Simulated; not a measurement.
# S4PHgCu2, PBEsol: a self-consistent calculation at fixed positions

Program: an electronic-structure code (development build), plane waves with its own PAW datasets. The cell is a known structure type with other elements put in, then strained and with its atoms displaced. It was generated, and needn't be a real material.

## Input

Lengths are in Å, energies in eV and positions fractional. Keys for the starting density, mixing and convergence are left out.

```yaml
crystal:
  lattice:
    - [0.032555, 5.155638, 0.03673]
    - [5.351134, 0.032555, -0.032481]
    - [2.723046, 2.558814, -5.311208]
  atoms:
    - { symbol: S, position: [0.420302, 0.405061, 0.723024] }
    - { symbol: S, position: [0.617734, 0.141699, 0.257696] }
    - { symbol: S, position: [0.838657, 0.873812, 0.752153] }
    - { symbol: S, position: [0.152545, 0.597997, 0.260505] }
    - { symbol: P, position: [0.529247, 0.493019, 0.003938] }
    - { symbol: Hg, position: [0.979399, 0.971055, 0.019862] }
    - { symbol: Cu, position: [0.752619, 0.216421, 0.492906], spin: 1, spin_axis: [0.32981, 0.69792, -0.63571] }
    - { symbol: Cu, position: [0.246674, 0.751725, 0.50758], spin: 1, spin_axis: [-0.44898, 0.1143, 0.8862] }
kpoints:
  mp_grid: { grid: [4, 4, 4], shift: [0.5, 0.5, 0.0] }
magnetization:
  noncollinear: true
  spin_orbit: false
scf:
  occupations: { method: methfessel_paxton, width: 0.0472 }
hamiltonian:
  pseudopotentials: { kind: paw }
  xc: pbesol
basis:
  ecutwfc: 420
```

## Result

- Free energy: -31125.4378 eV per cell, -3890.6797 eV per atom (its zero depends on the PAW datasets)
- Energy extrapolated to zero smearing: -31125.4377 eV per cell
- Valence electrons: 87
- k-points at the start of the run: 32
- Spin: spinor wavefunctions, with every site's spin moment under 0.01 μB

Electrons near each atom are the smooth valence density's integral over a sphere (radii in Å: S 1.32, P 1.39, Hg 1.40, Cu 1.40). The spheres may overlap, only waves up to 11 Å⁻¹ are summed, and the values aren't ionic charges.

| Atom | Electrons |
|---|---|
| S 1 | 5.38 |
| S 2 | 5.75 |
| S 3 | 5.71 |
| S 4 | 5.47 |
| P 5 | 4.90 |
| Hg 6 | 18.85 |
| Cu 7 | 19.14 |
| Cu 8 | 18.78 |

Long-wave Fourier components of the smooth valence density, as its integral over the cell times exp(-iG·r), in electrons:

| h k l | d, Å | Re | Im |
|---|---|---|---|
| 0 0 1 | 5.313 | -15.5 | -2.14 |
| 0 1 1 | 4.802 | 7.07 | 1.08 |
| 0 1 0 | 4.756 | 15.2 | 2.97 |
| 1 0 0 | 4.663 | 11.4 | 3.54 |
| 1 0 1 | 4.613 | 12.4 | 0.42 |
| 1 1 1 | 3.736 | -14.4 | -1.21 |
| 1 -1 0 | 3.689 | -14.3 | 2.85 |
| 1 1 0 | 3.058 | 43.5 | 17.0 |
| 1 -1 -1 | 3.057 | 42.8 | -12.6 |
| 1 1 2 | 3.054 | 42.4 | -7.19 |
| 1 -1 1 | 3.005 | 42.8 | 4.60 |
| 0 1 2 | 2.970 | 16.7 | 0.43 |
| 1 0 -1 | 2.938 | 10.1 | 4.03 |
| 0 1 -1 | 2.937 | 9.64 | 3.46 |

This state isn't known to be the ground state.
